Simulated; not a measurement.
# Se2CrK, a composed functional with spin-orbit coupling: a self-consistent calculation at fixed positions

Program: an electronic-structure code (development build), plane waves with its own PAW datasets. The cell matches entry 4004049 of the Crystallography Open Database, at 1.020 times its volume per atom.

## Input

Lengths are in Å, energies in eV and positions fractional. Keys for the starting density, mixing and convergence are left out.

```yaml
crystal:
  lattice:
    - [0.0, 3.826508, 0.0]
    - [3.31417, -1.913254, 0.0]
    - [-1.103136, 1.913254, -7.441417]
  atoms:
    - { symbol: Se, position: [0.77273, 0.72715, 0.18169] }
    - { symbol: Se, position: [0.22727, 0.27285, 0.81831] }
    - { symbol: Cr, position: [0.5, 0.0, 0.0], spin: 3, spin_axis: [-0.14212, 0.24648, -0.95867] }
    - { symbol: K, position: [0.0, 0.5, 0.5] }
kpoints:
  mp_grid: { grid: [6, 6, 3], shift: [0, 0, 0] }
magnetization:
  noncollinear: true
  spin_orbit: true
scf:
  occupations: { method: fermi_dirac }
hamiltonian:
  pseudopotentials: { kind: paw_fr }
  xc:
    exchange: pbe
    correlation: pbe
    exx: { coeff: 0.393, omega: 0.299 }
basis:
  ecutwfc: 420
```

## Result

- Free energy: -15859.7620 eV per cell, -3964.9405 eV per atom (its zero depends on the PAW datasets)
- Energy extrapolated to zero smearing: -15859.7620 eV per cell
- Valence electrons: 55
- k-points at the start of the run: 56
- Spin: spinor wavefunctions
- Total spin moment of the cell: about (-0.4, 0.7, -2.9) μB

Electrons near each atom are the smooth valence density's integral over a sphere (radii in Å: Se 1.40, Cr 1.40, K 1.40). The spheres may overlap, only waves up to 11 Å⁻¹ are summed, and the values aren't ionic charges. The spin moments are the program's own, under a smooth weight round each atom that overlaps its neighbours', so an atom can show some of a neighbour's spin and they needn't add up to the total.

| Atom | Electrons | Spin moment (x, y, z), μB |
|---|---|---|
| Se 1 | 15.12 | 0.01, -0.02, 0.10 |
| Se 2 | 15.12 | 0.01, -0.02, 0.10 |
| Cr 3 | 13.07 | -0.42, 0.73, -2.85 |
| K 4 | 7.86 | 0.00, 0.00, 0.01 |

Long-wave Fourier components of the smooth valence density, as its integral over the cell times exp(-iG·r), in electrons:

| h k l | d, Å | Re | Im |
|---|---|---|---|
| 0 0 1 | 7.441 | 17.4 | 0.00 |
| 0 0 2 | 3.721 | 0.13 | 0.00 |
| 0 1 0 | 3.278 | 1.05 | 0.00 |
| 1 0 0 | 3.278 | -1.07 | 0.00 |
| 1 -1 1 | 3.278 | -1.07 | 0.00 |
| 1 0 1 | 3.177 | 6.85 | 0.00 |
| 1 -1 0 | 3.177 | 6.85 | 0.00 |
| 0 1 -1 | 3.177 | -6.85 | 0.00 |
| 0 1 1 | 2.850 | 31.6 | 0.00 |
| 1 0 -1 | 2.849 | -31.6 | 0.00 |
| 1 -1 2 | 2.849 | -31.6 | 0.00 |
| 1 0 2 | 2.661 | 9.05 | 0.00 |
| 1 -1 -1 | 2.661 | 9.05 | 0.00 |
| 0 1 -2 | 2.661 | -9.05 | 0.00 |

This state isn't known to be the ground state.
